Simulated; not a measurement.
# Ir4Yb2, LDA: a self-consistent calculation at fixed positions

Program: an electronic-structure code (development build), plane waves with its own PAW datasets. The cell is a crystal's, with a point defect. It was generated, and needn't be a real material.

## Input

Lengths are in Å, energies in eV and positions fractional. Keys for the starting density, mixing and convergence are left out.

```yaml
crystal:
  lattice:
    - [-0.003908, 3.799441, 3.812588]
    - [3.819934, 0.006131, 3.802549]
    - [3.786322, 3.75579, 0.039742]
  atoms:
    - { symbol: Ir, position: [0.031167, 0.001188, 0.986951] }
    - { symbol: Yb, position: [0.254446, 0.260366, 0.239718] }
    - { symbol: Ir, position: [0.617962, 0.635923, 0.620602] }
    - { symbol: Ir, position: [0.107783, 0.62046, 0.627008] }
    - { symbol: Yb, position: [0.620743, 0.615139, 0.126374] }
    - { symbol: Ir, position: [0.654668, 0.11523, 0.613232] }
kpoints:
  mp_grid: { grid: [4, 4, 4], shift: [0.0, 0.0, 0.0] }
magnetization:
  spin_polarized: false
scf:
  occupations: { method: fermi_dirac }
  lower_state_search: "off"
hamiltonian:
  pseudopotentials: { kind: paw }
  xc: lda
basis:
  ecutwfc: 420
```

## Result

- Free energy: -73774.6846 eV per cell, -12295.7808 eV per atom (its zero depends on the PAW datasets)
- Energy extrapolated to zero smearing: -73774.4374 eV per cell
- Valence electrons: 116
- k-points at the start of the run: 36
- Spin: not polarised

Electrons near each atom are the smooth valence density's integral over a sphere (radii in Å: Ir 1.40, Yb 1.40). The spheres may overlap, only waves up to 11 Å⁻¹ are summed, and the values aren't ionic charges.

| Atom | Electrons |
|---|---|
| Ir 1 | 15.60 |
| Yb 2 | 22.10 |
| Ir 3 | 16.05 |
| Ir 4 | 16.07 |
| Yb 5 | 22.65 |
| Ir 6 | 16.06 |

Long-wave Fourier components of the smooth valence density, as its integral over the cell times exp(-iG·r), in electrons:

| h k l | d, Å | Re | Im |
|---|---|---|---|
| 1 0 0 | 4.397 | -8.81 | 2.81 |
| 1 1 1 | 4.391 | -7.72 | -6.77 |
| 0 1 0 | 4.382 | -11.2 | 3.52 |
| 0 0 1 | 4.330 | -0.40 | -5.66 |
| 0 1 1 | 3.805 | -9.43 | 7.33 |
| 1 1 0 | 3.787 | -5.41 | -7.40 |
| 1 0 1 | 3.774 | -8.50 | 4.53 |
| 1 2 1 | 2.695 | 30.2 | 1.44 |
| 1 -1 0 | 2.693 | 30.6 | 0.84 |
| 2 1 1 | 2.691 | 30.0 | -6.55 |
| 1 0 -1 | 2.674 | 16.9 | -7.50 |
| 1 1 2 | 2.666 | 17.4 | -0.01 |
| 0 1 -1 | 2.656 | 17.2 | -4.13 |
| 0 2 1 | 2.300 | 14.0 | 19.2 |

This state isn't known to be the ground state.
